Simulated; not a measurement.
# NiCrO3, PBEsol with spin-orbit coupling: a self-consistent calculation at fixed positions

Program: an electronic-structure code (development build), plane waves with its own PAW datasets. The cell is a known structure type with other elements put in, at an estimated volume. It was generated, and needn't be a real material.

## Input

Lengths are in Å, energies in eV and positions fractional. Keys for the starting density, mixing and convergence are left out.

```yaml
crystal:
  lattice:
    - [3.43827997, 0.0, 0.0]
    - [0.0, 3.43827997, 0.0]
    - [0.0, 0.0, 3.59734333]
  atoms:
    - { symbol: Ni, position: [0.0, 0.0, 0.0], spin: 2, spin_axis: [0.0, 0.0, 1.0] }
    - { symbol: Cr, position: [0.5, 0.5, 0.5325], spin: 3, spin_axis: [0.0, 0.0, 1.0] }
    - { symbol: O, position: [0.5, 0.5, 0.096] }
    - { symbol: O, position: [0.5, 0.0, 0.596] }
    - { symbol: O, position: [0.0, 0.5, 0.596] }
kpoints:
  mp_grid: { grid: [5, 5, 5], shift: [0.5, 0.5, 0.5] }
magnetization:
  noncollinear: true
  spin_orbit: true
scf:
  occupations: { method: fermi_dirac, width: 0.0545 }
hamiltonian:
  pseudopotentials: { kind: paw_fr }
  xc: pbesol
basis:
  ecutwfc: 420
```

## Result

- Free energy: -10833.1455 eV per cell, -2166.6291 eV per atom (its zero depends on the PAW datasets)
- Energy extrapolated to zero smearing: -10833.1284 eV per cell
- Valence electrons: 50
- k-points at the start of the run: 20
- Spin: spinor wavefunctions
- Total spin moment of the cell: about (0.0, 0.0, 0.3) μB

Electrons near each atom are the smooth valence density's integral over a sphere (radii in Å: Ni 1.38, Cr 1.40, O 0.95). The spheres may overlap, only waves up to 11 Å⁻¹ are summed, and the values aren't ionic charges. The spin moments are the program's own, under a smooth weight round each atom that overlaps its neighbours', so an atom can show some of a neighbour's spin and they needn't add up to the total.

| Atom | Electrons | Spin moment (x, y, z), μB |
|---|---|---|
| Ni 1 | 17.19 | 0.00, 0.00, 0.96 |
| Cr 2 | 17.40 | 0.00, 0.00, -0.71 |
| O 3 | 5.86 | 0.00, 0.00, -0.13 |
| O 4 | 5.87 | 0.00, 0.00, -0.08 |
| O 5 | 5.87 | 0.00, 0.00, -0.08 |

Long-wave Fourier components of the smooth valence density, as the integral over the cell of the density times exp(-iG·r), in electrons:

| h k l | d, Å | Re | Im |
|---|---|---|---|
| 0 0 1 | 3.597 | 0.47 | 4.86 |
| 0 1 0 | 3.438 | -0.41 | 0.00 |
| 1 0 0 | 3.438 | -0.41 | 0.00 |
| 0 1 1 | 2.486 | 17.1 | 0.61 |
| 0 1 -1 | 2.486 | 17.1 | -0.61 |
| 1 0 1 | 2.486 | 17.1 | 0.61 |
| 1 0 -1 | 2.486 | 17.1 | -0.61 |
| 1 1 0 | 2.431 | 16.2 | 0.00 |
| 1 -1 0 | 2.431 | 16.2 | 0.00 |
| 1 1 1 | 2.014 | 11.7 | -3.86 |
| 1 1 -1 | 2.014 | 11.7 | 3.86 |
| 1 -1 1 | 2.014 | 11.7 | -3.86 |
| 1 -1 -1 | 2.014 | 11.7 | 3.86 |
| 0 0 2 | 1.799 | 17.7 | -9.54 |

This state isn't known to be the ground state.
